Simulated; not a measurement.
# Ce2, r2SCAN: a self-consistent calculation at fixed positions

Program: an electronic-structure code (development build), plane waves with its own PAW datasets. The cell is a known structure type with other elements put in, then strained and with its atoms displaced. It was generated, and needn't be a real material.

## Input

Lengths are in Å, energies in eV and positions fractional. Keys for the starting density, mixing and convergence are left out.

```yaml
crystal:
  lattice:
    - [3.753541, -0.025759, -0.002324]
    - [-1.899078, 3.309845, -5.2e-05]
    - [-0.003675, -0.002218, 5.983694]
  atoms:
    - { symbol: Ce, position: [0.346639, 0.557455, 0.242335] }
    - { symbol: Ce, position: [0.60252, 0.211777, 0.697207] }
kpoints:
  mp_grid: { grid: [6, 6, 3], shift: [0.5, 0.5, 0.0] }
magnetization:
  spin_polarized: false
scf:
  occupations: { method: gaussian, width: 0.0337 }
  lower_state_search: standard
hamiltonian:
  pseudopotentials: { kind: paw }
  xc: r2scan
basis:
  ecutwfc: 500
```

## Result

- Free energy: -13178.5224 eV per cell, -6589.2612 eV per atom (its zero depends on the PAW datasets)
- Energy extrapolated to zero smearing: -13178.5186 eV per cell
- Valence electrons: 24
- k-points at the start of the run: 54
- Spin: not polarised

Electrons near each atom are the smooth valence density's integral over a sphere (radii in Å: Ce 1.40). The spheres may overlap, only waves up to 11 Å⁻¹ are summed, and the values aren't ionic charges.

| Atom | Electrons |
|---|---|
| Ce 1 | 9.30 |
| Ce 2 | 9.30 |

Long-wave Fourier components of the smooth valence density, as its integral over the cell times exp(-iG·r), in electrons:

| h k l | d, Å | Re | Im |
|---|---|---|---|
| 0 0 1 | 5.984 | -2.58 | -0.50 |
| 0 1 0 | 3.297 | -3.65 | -3.23 |
| 1 -1 0 | 3.281 | -2.75 | 1.74 |
| 1 0 0 | 3.243 | -6.98 | -1.13 |
| 0 0 2 | 2.992 | -7.87 | -3.14 |
| 0 1 -1 | 2.888 | -5.78 | -3.42 |
| 0 1 1 | 2.887 | 4.80 | 6.24 |
| 1 -1 -1 | 2.878 | -5.39 | 5.07 |
| 1 -1 1 | 2.876 | 7.58 | -2.99 |
| 1 0 -1 | 2.853 | 6.62 | -0.20 |
| 1 0 1 | 2.849 | -4.65 | -1.69 |
| 0 1 -2 | 2.216 | 2.99 | 1.08 |
| 0 1 2 | 2.215 | 0.46 | 0.91 |
| 1 -1 -2 | 2.212 | 1.49 | -2.07 |

This state isn't known to be the ground state.
